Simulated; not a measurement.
# La2Ge4Ga2Li, r2SCAN: a self-consistent calculation at fixed positions

Program: an electronic-structure code (development build), plane waves with its own PAW datasets. The cell is a known structure type with other elements put in, then strained and with its atoms displaced. It was generated, and needn't be a real material.

## Input

Lengths are in Å, energies in eV and positions fractional. Keys for the starting density, mixing and convergence are left out.

```yaml
crystal:
  lattice:
    - [4.070362, 0.103595, 0.093505]
    - [1.771991, -10.658967, 0.27009]
    - [-0.098561, 0.092662, -4.33471]
  atoms:
    - { symbol: La, position: [0.189319, 0.673329, 0.951223] }
    - { symbol: La, position: [0.907566, 0.327824, 0.927147] }
    - { symbol: Ge, position: [0.073894, 0.885642, 0.529871] }
    - { symbol: Ge, position: [0.976578, 0.119184, 0.525283] }
    - { symbol: Ge, position: [0.436232, 0.119152, 0.98188] }
    - { symbol: Ge, position: [0.566614, 0.885774, 0.974863] }
    - { symbol: Ga, position: [0.246652, 0.462953, 0.501142] }
    - { symbol: Ga, position: [0.671621, 0.577558, 0.503264] }
    - { symbol: Li, position: [0.029839, 0.98287, 0.977532] }
kpoints:
  mp_grid: { grid: [5, 2, 4], shift: [0.5, 0.0, 0.0] }
magnetization:
  spin_polarized: false
scf:
  occupations: { method: cold, width: 0.2111 }
  lower_state_search: "off"
hamiltonian:
  pseudopotentials: { kind: paw }
  xc: r2scan
basis:
  ecutwfc: 500
```

## Result

- Free energy: -37528.0671 eV per cell, -4169.7852 eV per atom (its zero depends on the PAW datasets)
- Energy extrapolated to zero smearing: -37528.0663 eV per cell
- Valence electrons: 107
- k-points at the start of the run: 22
- Spin: not polarised

Electrons near each atom are the smooth valence density's integral over a sphere (radii in Å: La 1.40, Ge 1.40, Ga 1.40, Li 1.40). The spheres may overlap, only waves up to 11 Å⁻¹ are summed, and the values aren't ionic charges.

| Atom | Electrons |
|---|---|
| La 1 | 8.31 |
| La 2 | 8.26 |
| Ge 3 | 12.98 |
| Ge 4 | 12.99 |
| Ge 5 | 13.02 |
| Ge 6 | 13.06 |
| Ga 7 | 12.33 |
| Ga 8 | 12.29 |
| Li 9 | 3.78 |

Long-wave Fourier components of the smooth valence density, as its integral over the cell times exp(-iG·r), in electrons:

| h k l | d, Å | Re | Im |
|---|---|---|---|
| 0 1 0 | 10.693 | 10.3 | 2.73 |
| 0 2 0 | 5.346 | 15.4 | -3.92 |
| 0 0 1 | 4.328 | -7.12 | 12.5 |
| 0 1 -1 | 4.075 | 16.5 | -4.98 |
| 1 0 0 | 4.030 | 5.25 | -7.17 |
| 1 1 0 | 3.955 | 2.87 | -4.85 |
| 0 1 1 | 3.952 | 16.7 | 1.17 |
| 1 -1 0 | 3.611 | 4.50 | 5.08 |
| 0 3 0 | 3.564 | -21.6 | 5.23 |
| 1 2 0 | 3.454 | -0.26 | 1.97 |
| 0 2 -1 | 3.439 | -16.1 | 4.82 |
| 0 2 1 | 3.294 | -17.9 | 3.08 |
| 1 -2 0 | 3.025 | -7.22 | -8.12 |
| 1 0 -1 | 3.008 | -25.7 | -0.76 |

This state isn't known to be the ground state.
